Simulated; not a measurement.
# As8Cr4, r2SCAN: a self-consistent calculation at fixed positions

Program: an electronic-structure code (development build), plane waves with its own PAW datasets. The cell is a slab in vacuum. It was generated, and needn't be a real material.

## Input

Lengths are in Å, energies in eV and positions fractional. Keys for the starting density, mixing and convergence are left out.

```yaml
crystal:
  lattice:
    - [4.833757, 0.0, 0.0]
    - [-1.189912, -3.069812, 0.0]
    - [0.0, 0.0, 29.84283721]
  atoms:
    - { symbol: As, position: [0.718791, 0.883788, 0.40613242] }
    - { symbol: As, position: [0.612436, 0.311509, 0.62978429] }
    - { symbol: As, position: [0.159317, 0.572702, 0.36660682] }
    - { symbol: As, position: [0.023643, 0.021055, 0.5898966] }
    - { symbol: As, position: [0.165132, 0.568655, 0.49140338] }
    - { symbol: As, position: [0.064035, 0.056884, 0.71517454] }
    - { symbol: As, position: [0.737102, 0.891641, 0.28482547] }
    - { symbol: As, position: [0.62135, 0.307421, 0.49993754] }
    - { symbol: Cr, position: [0.294361, 0.135759, 0.43167842] }
    - { symbol: Cr, position: [0.166103, 0.581504, 0.65417414] }
    - { symbol: Cr, position: [0.590742, 0.336702, 0.33951012] }
    - { symbol: Cr, position: [0.455587, 0.704864, 0.56054619] }
kpoints:
  mp_grid: { grid: [4, 6, 1], shift: [0.5, 0.0, 0.0] }
magnetization:
  spin_polarized: false
scf:
  occupations: { method: gaussian, width: 0.0227 }
  lower_state_search: "off"
hamiltonian:
  pseudopotentials: { kind: paw }
  xc: r2scan
efield:
  axis: 3
  dipole_correction: true
  amplitude: 0.023
basis:
  ecutwfc: 500
```

## Result

- Free energy: -52443.8953 eV per cell, -4370.3246 eV per atom (its zero depends on the PAW datasets)
- Energy extrapolated to zero smearing: -52443.8938 eV per cell
- Valence electrons: 176
- k-points at the start of the run: 12
- Spin: not polarised

Electrons near each atom are the smooth valence density's integral over a sphere (radii in Å: As 1.40, Cr 1.40). The spheres may overlap, only waves up to 11 Å⁻¹ are summed, and the values aren't ionic charges.

| Atom | Electrons |
|---|---|
| As 1 | 14.14 |
| As 2 | 14.07 |
| As 3 | 14.11 |
| As 4 | 14.13 |
| As 5 | 14.33 |
| As 6 | 13.82 |
| As 7 | 13.92 |
| As 8 | 14.26 |
| Cr 9 | 13.56 |
| Cr 10 | 13.38 |
| Cr 11 | 13.44 |
| Cr 12 | 13.43 |

Long-wave Fourier components of the smooth valence density, as its integral over the cell times exp(-iG·r), in electrons:

| h k l | d, Å | Re | Im |
|---|---|---|---|
| 0 0 1 | 29.843 | -122 | -2.29 |
| 0 0 2 | 14.921 | 20.2 | 2.33 |
| 0 0 3 | 9.948 | 33.2 | -0.50 |
| 0 0 4 | 7.461 | -19.7 | -0.71 |
| 0 0 5 | 5.969 | -4.40 | -0.39 |
| 0 0 6 | 4.974 | 4.78 | 2.70 |
| 1 0 0 | 4.507 | -3.32 | -4.70 |
| 1 0 1 | 4.457 | 29.3 | 26.6 |
| 1 0 -1 | 4.457 | -11.1 | -9.14 |
| 1 0 2 | 4.314 | -24.9 | -23.4 |
| 1 0 -2 | 4.314 | -6.45 | -2.26 |
| 0 0 7 | 4.263 | -2.06 | -3.65 |
| 1 0 3 | 4.105 | -7.39 | -3.22 |
| 1 0 -3 | 4.105 | 26.2 | 17.4 |

This state isn't known to be the ground state.
